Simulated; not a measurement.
# Mo, r2SCAN: a self-consistent calculation at fixed positions

Program: an electronic-structure code (development build), plane waves with its own PAW datasets. The system is an isolated atom, molecule or cluster in a periodic box.

## Input

Lengths are in Å, energies in eV and positions fractional. Keys for the starting density, mixing and convergence are left out.

```yaml
crystal:
  lattice:
    - [10.129497, 0.0, 0.0]
    - [0.0, 10.374609, 0.0]
    - [0.0, 0.0, 10.202156]
  atoms:
    - { symbol: Mo, position: [0.5, 0.5, 0.5], spin: 6.0 }
kpoints:
  mp_grid: { grid: [1, 1, 1], shift: [0.0, 0.0, 0.0] }
magnetization:
  spin_polarized: true
scf:
  occupations: { method: fermi_dirac }
hamiltonian:
  pseudopotentials: { kind: paw }
  xc: r2scan
basis:
  ecutwfc: 500
```

## Result

- Free energy: -4961.9711 eV per cell, -4961.9711 eV per atom (its zero depends on the PAW datasets)
- Energy extrapolated to zero smearing: -4961.9711 eV per cell
- Valence electrons: 14
- k-points at the start of the run: 1
- Spin: collinear
- Total spin moment of the cell: about 6.0 μB

Electrons near each atom are the smooth valence density's integral over a sphere (radii in Å: Mo 1.40). The spheres may overlap, only waves up to 11 Å⁻¹ are summed, and the values aren't ionic charges. The spin moments are the program's own, from other spheres that don't overlap.

| Atom | Electrons | Spin moment, μB |
|---|---|---|
| Mo 1 | 12.25 | 6.00 |

Long-wave Fourier components of the smooth valence density, as its integral over the cell times exp(-iG·r), in electrons:

| h k l | d, Å | Re | Im |
|---|---|---|---|
| 0 1 0 | 10.375 | -13.2 | 0.00 |
| 0 0 1 | 10.202 | -13.2 | 0.00 |
| 1 0 0 | 10.130 | -13.1 | 0.00 |
| 0 1 1 | 7.274 | 12.4 | 0.00 |
| 0 1 -1 | 7.274 | 12.4 | 0.00 |
| 1 1 0 | 7.248 | 12.4 | 0.00 |
| 1 -1 0 | 7.248 | 12.4 | 0.00 |
| 1 0 1 | 7.188 | 12.4 | 0.00 |
| 1 0 -1 | 7.188 | 12.4 | 0.00 |
| 1 1 1 | 5.909 | -11.8 | 0.00 |
| 1 1 -1 | 5.909 | -11.8 | 0.00 |
| 1 -1 1 | 5.909 | -11.8 | 0.00 |
| 1 -1 -1 | 5.909 | -11.8 | 0.00 |
| 0 2 0 | 5.187 | 11.2 | 0.00 |

This state isn't known to be the ground state.
